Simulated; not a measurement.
# Sb2Pd2Y2, r2SCAN: a self-consistent calculation at fixed positions

Program: an electronic-structure code (development build), plane waves with its own PAW datasets. The cell is a known structure type with other elements put in, at an estimated volume. It was generated, and needn't be a real material.

## Input

Lengths are in Å, energies in eV and positions fractional. Keys for the starting density, mixing and convergence are left out.

```yaml
crystal:
  lattice:
    - [2.27763579, 3.94497863, 0.0]
    - [-2.27763579, 3.94497863, 0.0]
    - [0.0, 0.0, 7.54935516]
  atoms:
    - { symbol: Sb, position: [0.3333, 0.3334, 0.825] }
    - { symbol: Sb, position: [0.6666, 0.6667, 0.325] }
    - { symbol: Pd, position: [0.3333, 0.3334, 0.25] }
    - { symbol: Pd, position: [0.6666, 0.6667, 0.75] }
    - { symbol: "Y", position: [0.0, 0.0, 0.0341] }
    - { symbol: "Y", position: [0.0, 0.0, 0.5341] }
kpoints:
  mp_grid: { grid: [5, 5, 3], shift: [0.0, 0.0, 0.0] }
magnetization:
  spin_polarized: false
scf:
  occupations: { method: fermi_dirac, width: 0.0166 }
  lower_state_search: "off"
hamiltonian:
  pseudopotentials: { kind: paw }
  xc: r2scan
basis:
  ecutwfc: 500
```

## Result

- Free energy: -34696.1761 eV per cell, -5782.6960 eV per atom (its zero depends on the PAW datasets)
- Energy extrapolated to zero smearing: -34696.1751 eV per cell
- Valence electrons: 88
- k-points at the start of the run: 24
- Spin: not polarised

Electrons near each atom are the smooth valence density's integral over a sphere (radii in Å: Sb 1.40, Pd 1.40, Y 1.40). The spheres may overlap, only waves up to 11 Å⁻¹ are summed, and the values aren't ionic charges.

| Atom | Electrons |
|---|---|
| Sb 1 | 13.33 |
| Sb 2 | 13.33 |
| Pd 3 | 17.43 |
| Pd 4 | 17.43 |
| Y 5 | 8.80 |
| Y 6 | 8.80 |

Long-wave Fourier components of the smooth valence density, as the integral over the cell of the density times exp(-iG·r), in electrons:

| h k l | d, Å | Re | Im |
|---|---|---|---|
| 0 1 0 | 3.945 | -11.2 | 0.01 |
| 1 0 0 | 3.945 | -11.2 | -0.01 |
| 1 1 0 | 3.945 | -11.2 | 0.00 |
| 0 0 2 | 3.775 | -27.6 | 11.6 |
| 0 1 1 | 3.496 | -7.14 | -7.90 |
| 0 1 -1 | 3.496 | 7.14 | -7.90 |
| 1 0 1 | 3.496 | -7.14 | -7.90 |
| 1 0 -1 | 3.496 | 7.14 | -7.90 |
| 1 1 1 | 3.496 | 7.14 | 7.90 |
| 1 1 -1 | 3.496 | -7.14 | 7.90 |
| 0 1 2 | 2.727 | 23.9 | -10.5 |
| 0 1 -2 | 2.727 | 24.0 | 10.5 |
| 1 0 2 | 2.727 | 24.0 | -10.5 |
| 1 0 -2 | 2.727 | 23.9 | 10.5 |

This state isn't known to be the ground state.
